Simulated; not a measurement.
# SnCrSr3, r2SCAN: a self-consistent calculation at fixed positions

Program: an electronic-structure code (development build), plane waves with its own PAW datasets. The cell is a known structure type with other elements put in, at an estimated volume. It was generated, and needn't be a real material.

## Input

Lengths are in Å, energies in eV and positions fractional. Keys for the starting density, mixing and convergence are left out.

```yaml
crystal:
  lattice:
    - [5.198948, 0.0, 0.0]
    - [0.0, 5.198948, 0.0]
    - [0.0, 0.0, 5.198948]
  atoms:
    - { symbol: Sn, position: [0.0, 0.0, 0.0] }
    - { symbol: Cr, position: [0.5, 0.5, 0.5] }
    - { symbol: Sr, position: [0.0, 0.5, 0.5] }
    - { symbol: Sr, position: [0.5, 0.0, 0.5] }
    - { symbol: Sr, position: [0.5, 0.5, 0.0] }
kpoints:
  mp_grid: { grid: [4, 4, 4], shift: [0.0, 0.0, 0.0] }
magnetization:
  spin_polarized: false
scf:
  occupations: { method: cold, width: 0.0462 }
  lower_state_search: "off"
hamiltonian:
  pseudopotentials: { kind: paw }
  xc: r2scan
basis:
  ecutwfc: 500
```

## Result

- Free energy: -20081.8353 eV per cell, -4016.3671 eV per atom (its zero depends on the PAW datasets)
- Energy extrapolated to zero smearing: -20081.8359 eV per cell
- Valence electrons: 58
- k-points at the start of the run: 10
- Spin: not polarised

Electrons near each atom are the smooth valence density's integral over a sphere (radii in Å: Sn 1.40, Cr 1.40, Sr 1.40). The spheres may overlap, only waves up to 11 Å⁻¹ are summed, and the values aren't ionic charges.

| Atom | Electrons |
|---|---|
| Sn 1 | 12.20 |
| Cr 2 | 13.72 |
| Sr 3 | 8.29 |
| Sr 4 | 8.29 |
| Sr 5 | 8.29 |

Long-wave Fourier components of the smooth valence density, as its integral over the cell times exp(-iG·r), in electrons:

| h k l | d, Å | Re | Im |
|---|---|---|---|
| 0 0 1 | 5.199 | -8.10 | 0.00 |
| 0 1 0 | 5.199 | -8.10 | 0.00 |
| 1 0 0 | 5.199 | -8.10 | 0.00 |
| 0 1 1 | 3.676 | 14.6 | 0.00 |
| 0 1 -1 | 3.676 | 14.6 | 0.00 |
| 1 0 1 | 3.676 | 14.6 | 0.00 |
| 1 0 -1 | 3.676 | 14.6 | 0.00 |
| 1 1 0 | 3.676 | 14.6 | 0.00 |
| 1 -1 0 | 3.676 | 14.6 | 0.00 |
| 1 1 1 | 3.002 | 12.5 | 0.00 |
| 1 1 -1 | 3.002 | 12.5 | 0.00 |
| 1 -1 1 | 3.002 | 12.5 | 0.00 |
| 1 -1 -1 | 3.002 | 12.5 | 0.00 |
| 0 0 2 | 2.599 | 26.9 | 0.00 |

This state isn't known to be the ground state.
